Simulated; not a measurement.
# F6CrHg, PBE +U: a self-consistent calculation at fixed positions

Program: an electronic-structure code (development build), plane waves with its own PAW datasets. The cell is disordered. It was generated, and needn't be a real material.

## Input

Lengths are in Å, energies in eV and positions fractional. Keys for the starting density, mixing and convergence are left out.

```yaml
crystal:
  lattice:
    - [4.960733, -0.726946, -0.232967]
    - [0.259809, 4.416868, 0.37637]
    - [-0.060071, -0.217767, 5.347509]
  atoms:
    - { symbol: F, position: [0.762117, 0.976624, 0.83771] }
    - { symbol: F, position: [0.673432, 0.332963, 0.029607] }
    - { symbol: F, position: [0.013398, 0.260699, 0.254066] }
    - { symbol: F, position: [0.277475, 0.798188, 0.510255] }
    - { symbol: F, position: [0.428335, 0.46601, 0.737728] }
    - { symbol: F, position: [0.463716, 0.197144, 0.383531] }
    - { symbol: Cr, position: [0.765271, 0.7256, 0.39271], spin: 3.0 }
    - { symbol: Hg, position: [0.265225, 0.913395, 0.983529] }
kpoints:
  mp_grid: { grid: [4, 4, 4], shift: [0.5, 0.5, 0.0] }
magnetization:
  spin_polarized: true
scf:
  occupations: { method: fermi_dirac, width: 0.0196 }
hamiltonian:
  pseudopotentials: { kind: paw }
  xc: pbe
  hubbard:
    projectors: all-electron-ortho-atomic
    sites: [{ species: Cr, l: d, u: 5.12, j: 0.58 }]
basis:
  ecutwfc: 420
```

## Result

- Free energy: -22027.8755 eV per cell, -2753.4844 eV per atom (its zero depends on the PAW datasets)
- Energy extrapolated to zero smearing: -22027.8755 eV per cell
- Valence electrons: 76
- k-points at the start of the run: 32
- Spin: collinear
- Total spin moment of the cell: about 2.0 μB

Electrons near each atom are the smooth valence density's integral over a sphere (radii in Å: F 0.96, Cr 1.40, Hg 1.40). The spheres may overlap, only waves up to 11 Å⁻¹ are summed, and the values aren't ionic charges. The spin moments are the program's own, from other spheres that don't overlap.

| Atom | Electrons | Spin moment, μB |
|---|---|---|
| F 1 | 6.55 | -0.12 |
| F 2 | 6.46 | -0.63 |
| F 3 | 6.55 | -0.23 |
| F 4 | 6.55 | -0.28 |
| F 5 | 6.49 | -0.40 |
| F 6 | 6.50 | -0.40 |
| Cr 7 | 12.19 | 3.66 |
| Hg 8 | 18.10 | 0.02 |

Eigenvalues of the Hubbard occupation matrices (spin up; spin down):

- Cr 7 3d: 0.09 0.98 0.98 0.98 0.99; 0.01 0.02 0.02 0.03 0.05

Long-wave Fourier components of the smooth valence density, as its integral over the cell times exp(-iG·r), in electrons:

| h k l | d, Å | Re | Im |
|---|---|---|---|
| 0 0 1 | 5.341 | 5.30 | -5.14 |
| 1 0 0 | 4.993 | -9.65 | -3.93 |
| 0 1 0 | 4.419 | 12.2 | 6.87 |
| 1 0 -1 | 3.738 | -4.25 | 0.51 |
| 1 0 1 | 3.563 | 6.10 | -13.7 |
| 0 1 1 | 3.472 | 5.50 | -4.98 |
| 1 -1 0 | 3.464 | -1.00 | -11.9 |
| 0 1 -1 | 3.341 | 15.0 | -7.28 |
| 1 1 0 | 3.173 | 6.78 | -6.79 |
| 1 -1 -1 | 2.995 | -6.00 | -5.81 |
| 1 -1 1 | 2.825 | -15.6 | -4.55 |
| 1 1 -1 | 2.731 | 22.5 | -20.1 |
| 1 1 1 | 2.725 | 4.86 | 3.12 |
| 0 0 2 | 2.671 | 10.7 | 17.2 |

This state isn't known to be the ground state.
